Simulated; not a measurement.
# Mg8H16, r2SCAN: a self-consistent calculation at fixed positions

Program: an electronic-structure code (development build), plane waves with its own PAW datasets. The cell is a crystal's, with a point defect. It was generated, and needn't be a real material.

## Input

Lengths are in Å, energies in eV and positions fractional. Keys for the starting density, mixing and convergence are left out.

```yaml
crystal:
  lattice:
    - [4.656127, 4.628699, -2.902765]
    - [0.05526, 4.804119, 3.251155]
    - [4.626217, -4.558485, 2.963636]
  atoms:
    - { symbol: Mg, position: [0.996052, 0.986433, 0.992479] }
    - { symbol: Mg, position: [0.510837, 0.991021, 0.486996] }
    - { symbol: Mg, position: [0.252841, 0.49669, 0.74547] }
    - { symbol: Mg, position: [0.749938, 0.523274, 0.251342] }
    - { symbol: Mg, position: [0.241338, 0.483956, 0.244311] }
    - { symbol: Mg, position: [0.014748, 0.013495, 0.549944] }
    - { symbol: H, position: [0.764168, 0.519802, 0.773379] }
    - { symbol: Mg, position: [0.453466, 0.047698, 0.98104] }
    - { symbol: H, position: [0.465641, 0.642731, 0.798379] }
    - { symbol: H, position: [0.21643, 0.183367, 0.104287] }
    - { symbol: H, position: [0.990536, 0.664019, 0.313688] }
    - { symbol: Mg, position: [0.714803, 0.155559, 0.53256] }
    - { symbol: H, position: [0.413865, 0.143905, 0.777108] }
    - { symbol: H, position: [0.165532, 0.634963, 0.023963] }
    - { symbol: H, position: [0.926012, 0.152152, 0.269946] }
    - { symbol: H, position: [0.693569, 0.646587, 0.527676] }
    - { symbol: H, position: [0.289294, 0.830427, 0.432279] }
    - { symbol: H, position: [0.03135, 0.335303, 0.666127] }
    - { symbol: H, position: [0.774325, 0.836364, 0.904706] }
    - { symbol: H, position: [0.524533, 0.331608, 0.19536] }
    - { symbol: H, position: [0.312697, 0.339074, 0.456385] }
    - { symbol: H, position: [0.045637, 0.850436, 0.698612] }
    - { symbol: H, position: [0.802496, 0.35354, 0.983631] }
    - { symbol: H, position: [0.601183, 0.84335, 0.225498] }
kpoints:
  mp_grid: { grid: [3, 4, 3], shift: [0.0, 0.5, 0.5] }
magnetization:
  spin_polarized: false
scf:
  occupations: { method: fermi_dirac }
  lower_state_search: "off"
hamiltonian:
  pseudopotentials: { kind: paw }
  xc: r2scan
basis:
  ecutwfc: 500
```

## Result

- Free energy: -15658.3429 eV per cell, -652.4310 eV per atom (its zero depends on the PAW datasets)
- Energy extrapolated to zero smearing: -15658.3270 eV per cell
- Valence electrons: 96
- k-points at the start of the run: 18
- Spin: not polarised

Electrons near each atom are the smooth valence density's integral over a sphere (radii in Å: Mg 1.40, H 0.66). The spheres may overlap, only waves up to 11 Å⁻¹ are summed, and the values aren't ionic charges.

| Atom | Electrons |
|---|---|
| Mg 1 | 8.84 |
| Mg 2 | 9.22 |
| Mg 3 | 8.90 |
| Mg 4 | 8.96 |
| Mg 5 | 9.11 |
| Mg 6 | 9.31 |
| H 7 | 0.39 |
| Mg 8 | 8.97 |
| H 9 | 0.63 |
| H 10 | 0.71 |
| H 11 | 0.68 |
| Mg 12 | 9.24 |
| H 13 | 0.72 |
| H 14 | 0.68 |
| H 15 | 0.64 |
| H 16 | 0.62 |
| H 17 | 0.66 |
| H 18 | 0.66 |
| H 19 | 0.61 |
| H 20 | 0.67 |
| H 21 | 0.68 |
| H 22 | 0.73 |
| H 23 | 0.63 |
| H 24 | 0.68 |

Long-wave Fourier components of the smooth valence density, as its integral over the cell times exp(-iG·r), in electrons:

| h k l | d, Å | Re | Im |
|---|---|---|---|
| 0 0 1 | 6.813 | -8.01 | -3.42 |
| 1 0 0 | 6.797 | -0.78 | -2.60 |
| 0 1 0 | 5.325 | 11.4 | -8.12 |
| 1 0 -1 | 5.004 | -4.19 | -10.8 |
| 1 1 0 | 4.922 | 1.77 | 13.2 |
| 0 1 -1 | 4.840 | -6.21 | -7.24 |
| 1 1 -1 | 4.690 | 2.99 | -8.73 |
| 1 0 1 | 4.641 | 9.00 | -7.20 |
| 0 1 1 | 3.755 | -2.84 | 14.5 |
| 1 -1 0 | 3.713 | -2.76 | 5.90 |
| 1 1 1 | 3.531 | -11.4 | 2.95 |
| 1 -1 1 | 3.466 | 0.91 | -7.47 |
| 0 0 2 | 3.406 | 10.7 | -4.12 |
| 2 0 0 | 3.399 | -0.94 | -1.21 |

This state isn't known to be the ground state.
